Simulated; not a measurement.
# CoTb2O2H4, PBE: a self-consistent calculation at fixed positions

Program: an electronic-structure code (development build), plane waves with its own PAW datasets. The cell is a known structure type with other elements put in, then strained and with its atoms displaced. It was generated, and needn't be a real material.

## Input

Lengths are in Å, energies in eV and positions fractional. Keys for the starting density, mixing and convergence are left out.

```yaml
crystal:
  lattice:
    - [3.711902, 4.348328, -0.016263]
    - [3.633757, -4.281826, -0.047417]
    - [0.506005, -0.008584, -3.534054]
  atoms:
    - { symbol: Co, position: [0.997893, 0.016396, 0.008556] }
    - { symbol: Tb, position: [0.224347, 0.248878, 0.434679] }
    - { symbol: Tb, position: [0.778954, 0.764272, 0.549084] }
    - { symbol: O, position: [0.217498, 0.770224, 0.01244] }
    - { symbol: O, position: [0.769692, 0.223134, 0.030907] }
    - { symbol: H, position: [0.387002, 0.756192, 0.816979] }
    - { symbol: H, position: [0.24117, 0.61621, 0.20215] }
    - { symbol: H, position: [0.624605, 0.25578, 0.177982] }
    - { symbol: H, position: [0.746543, 0.366554, 0.819373] }
kpoints:
  mp_grid: { grid: [3, 3, 5], shift: [0.0, 0.5, 0.5] }
magnetization:
  spin_polarized: false
scf:
  occupations: { method: fermi_dirac }
  lower_state_search: "off"
hamiltonian:
  pseudopotentials: { kind: paw }
  xc: pbe
basis:
  ecutwfc: 420
```

## Result

- Free energy: -26197.3087 eV per cell, -2910.8121 eV per atom (its zero depends on the PAW datasets)
- Energy extrapolated to zero smearing: -26196.4837 eV per cell
- Valence electrons: 71
- k-points at the start of the run: 23
- Spin: not polarised

Electrons near each atom are the smooth valence density's integral over a sphere (radii in Å: Co 1.39, Tb 1.40, O 0.95, H 0.66). The spheres may overlap, only waves up to 11 Å⁻¹ are summed, and the values aren't ionic charges.

| Atom | Electrons |
|---|---|
| Co 1 | 17.50 |
| Tb 2 | 17.16 |
| Tb 3 | 17.12 |
| O 4 | 5.76 |
| O 5 | 5.92 |
| H 6 | 0.73 |
| H 7 | 0.86 |
| H 8 | 1.01 |
| H 9 | 0.84 |

Long-wave Fourier components of the smooth valence density, as its integral over the cell times exp(-iG·r), in electrons:

| h k l | d, Å | Re | Im |
|---|---|---|---|
| 1 0 0 | 5.609 | 21.6 | 0.23 |
| 0 1 0 | 5.505 | 17.3 | -1.65 |
| 1 -1 0 | 4.314 | 31.8 | 2.45 |
| 1 1 0 | 3.631 | -0.48 | 0.66 |
| 0 0 1 | 3.530 | -0.21 | -3.24 |
| 1 0 1 | 3.149 | 1.87 | -1.26 |
| 0 1 1 | 3.146 | 3.38 | -2.20 |
| 1 0 -1 | 2.848 | 17.3 | 0.95 |
| 0 1 -1 | 2.823 | 20.7 | -1.13 |
| 2 0 0 | 2.804 | -17.6 | 0.04 |
| 0 2 0 | 2.752 | -18.8 | -0.92 |
| 1 1 1 | 2.745 | 40.0 | -2.37 |
| 1 -1 -1 | 2.742 | -17.8 | 1.18 |
| 1 -1 1 | 2.722 | -15.4 | 0.03 |

This state isn't known to be the ground state.
